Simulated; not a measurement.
# Si4Lu2Pt4, PBE: a self-consistent calculation at fixed positions

Program: an electronic-structure code (development build), plane waves with its own PAW datasets. The cell is strained, with displaced atoms. It was generated, and needn't be a real material.

## Input

Lengths are in Å, energies in eV and positions fractional. Keys for the starting density, mixing and convergence are left out.

```yaml
crystal:
  lattice:
    - [-1.935274, 6.013945, 4.950701]
    - [4.106468, 0.030503, 0.059504]
    - [1.996281, 2.143939, -5.097746]
  atoms:
    - { symbol: Si, position: [0.177097, 0.365762, 0.431549] }
    - { symbol: Si, position: [0.709043, 0.415728, 0.851426] }
    - { symbol: Si, position: [0.323089, 0.613686, 0.065222] }
    - { symbol: Si, position: [0.804304, 0.633713, 0.554301] }
    - { symbol: Lu, position: [0.99574, 0.951904, 0.034137] }
    - { symbol: Lu, position: [0.489372, 0.043591, 0.486328] }
    - { symbol: Pt, position: [0.41217, 0.275193, 0.919274] }
    - { symbol: Pt, position: [0.862484, 0.30884, 0.400148] }
    - { symbol: Pt, position: [0.085951, 0.75369, 0.589533] }
    - { symbol: Pt, position: [0.6244, 0.749097, 0.069405] }
kpoints:
  mp_grid: { grid: [3, 5, 4], shift: [0.5, 0.0, 0.5] }
magnetization:
  spin_polarized: false
scf:
  occupations: { method: fermi_dirac }
  lower_state_search: "off"
hamiltonian:
  pseudopotentials: { kind: paw }
  xc: pbe
basis:
  ecutwfc: 420
```

## Result

- Free energy: -82105.0432 eV per cell, -8210.5043 eV per atom (its zero depends on the PAW datasets)
- Energy extrapolated to zero smearing: -82104.9679 eV per cell
- Valence electrons: 138
- k-points at the start of the run: 30
- Spin: not polarised

Electrons near each atom are the smooth valence density's integral over a sphere (radii in Å: Si 1.40, Lu 1.40, Pt 1.40). The spheres may overlap, only waves up to 11 Å⁻¹ are summed, and the values aren't ionic charges.

| Atom | Electrons |
|---|---|
| Si 1 | 3.70 |
| Si 2 | 3.96 |
| Si 3 | 3.92 |
| Si 4 | 5.03 |
| Lu 5 | 22.83 |
| Lu 6 | 22.83 |
| Pt 7 | 17.36 |
| Pt 8 | 17.50 |
| Pt 9 | 17.43 |
| Pt 10 | 17.34 |

Long-wave Fourier components of the smooth valence density, as its integral over the cell times exp(-iG·r), in electrons:

| h k l | d, Å | Re | Im |
|---|---|---|---|
| 1 0 0 | 7.476 | -0.60 | 6.52 |
| 0 0 1 | 5.309 | 0.56 | -5.41 |
| 1 0 -1 | 5.087 | -14.8 | 4.66 |
| 0 1 0 | 3.846 | 25.1 | 1.85 |
| 1 0 1 | 3.832 | 14.5 | -1.98 |
| 1 -1 -1 | 3.769 | 46.3 | 6.24 |
| 2 0 0 | 3.738 | 43.0 | 3.84 |
| 0 1 1 | 3.624 | -0.11 | 6.36 |
| 1 -1 0 | 3.613 | -0.04 | -19.0 |
| 2 0 -1 | 3.590 | -1.36 | -3.36 |
| 1 1 0 | 3.255 | -1.87 | 11.0 |
| 2 -1 -1 | 3.155 | -0.88 | 5.21 |
| 1 1 1 | 2.916 | 0.21 | 3.18 |
| 2 -1 0 | 2.870 | -3.16 | -4.86 |

This state isn't known to be the ground state.
